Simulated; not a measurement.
# LiBC4N4Na2PbCd, PBE: a self-consistent calculation at fixed positions

Program: an electronic-structure code (development build), plane waves with its own PAW datasets. The cell is a stack of two films. It was generated, and needn't be a real material.

## Input

Lengths are in Å, energies in eV and positions fractional. Keys for the starting density, mixing and convergence are left out.

```yaml
crystal:
  lattice:
    - [5.409704, 0.253048, 0.088803]
    - [-0.253048, -5.388359, 0.205554]
    - [0.161831, -0.374593, 9.5359]
  atoms:
    - { symbol: Li, position: [0.918381, 0.647743, 0.243413] }
    - { symbol: B, position: [0.382865, 0.166097, 0.550825] }
    - { symbol: C, position: [0.55419, 0.980948, 0.059636] }
    - { symbol: C, position: [0.567712, 0.350732, 0.439404] }
    - { symbol: C, position: [0.246224, 0.342208, 0.052784] }
    - { symbol: C, position: [0.225677, 0.99744, 0.458908] }
    - { symbol: "N", position: [0.702535, 0.900011, 0.132861] }
    - { symbol: "N", position: [0.720034, 0.468083, 0.375169] }
    - { symbol: "N", position: [0.123085, 0.450658, 0.127528] }
    - { symbol: "N", position: [0.115459, 0.896745, 0.378402] }
    - { symbol: Na, position: [0.458841, 0.595541, 0.691791] }
    - { symbol: Pb, position: [0.981647, 0.636259, 0.869048] }
    - { symbol: Cd, position: [0.974445, 0.127341, 0.69288] }
    - { symbol: Na, position: [0.49058, 0.128054, 0.858348] }
kpoints:
  mp_grid: { grid: [4, 4, 2], shift: [0.0, 0.0, 0.0] }
magnetization:
  spin_polarized: false
scf:
  occupations: { method: fermi_dirac }
  lower_state_search: "off"
hamiltonian:
  pseudopotentials: { kind: paw }
  xc: pbe
basis:
  ecutwfc: 420
```

## Result

- Free energy: -26028.5247 eV per cell, -1859.1803 eV per atom (its zero depends on the PAW datasets)
- Energy extrapolated to zero smearing: -26028.4594 eV per cell
- Valence electrons: 94
- k-points at the start of the run: 20
- Spin: not polarised

Electrons near each atom are the smooth valence density's integral over a sphere (radii in Å: Li 1.40, B 1.15, C 1.06, N 1.02, Na 1.40, Pb 1.40, Cd 1.40). The spheres may overlap, only waves up to 11 Å⁻¹ are summed, and the values aren't ionic charges.

| Atom | Electrons |
|---|---|
| Li 1 | 3.59 |
| B 2 | 3.10 |
| C 3 | 4.53 |
| C 4 | 4.83 |
| C 5 | 4.42 |
| C 6 | 4.95 |
| N 7 | 5.26 |
| N 8 | 5.41 |
| N 9 | 5.26 |
| N 10 | 5.34 |
| Na 11 | 8.25 |
| Pb 12 | 11.88 |
| Cd 13 | 18.66 |
| Na 14 | 8.52 |

Long-wave Fourier components of the smooth valence density, as its integral over the cell times exp(-iG·r), in electrons:

| h k l | d, Å | Re | Im |
|---|---|---|---|
| 0 0 1 | 9.509 | 1.71 | 21.1 |
| 1 0 0 | 5.389 | 11.7 | -0.36 |
| 0 1 0 | 5.358 | 5.13 | -7.46 |
| 0 1 1 | 4.836 | 4.67 | 12.3 |
| 1 0 1 | 4.769 | 1.01 | 7.94 |
| 0 0 2 | 4.755 | -12.0 | -0.07 |
| 1 0 -1 | 4.612 | -1.93 | -5.35 |
| 0 1 -1 | 4.516 | -12.7 | -0.33 |
| 1 -1 0 | 3.995 | 4.61 | -2.32 |
| 1 -1 -1 | 3.724 | -4.08 | -0.38 |
| 0 1 2 | 3.706 | -7.42 | -5.76 |
| 1 -1 1 | 3.644 | -22.6 | 9.99 |
| 1 0 2 | 3.636 | -13.1 | -7.70 |
| 1 1 0 | 3.630 | -0.08 | 1.70 |

This state isn't known to be the ground state.
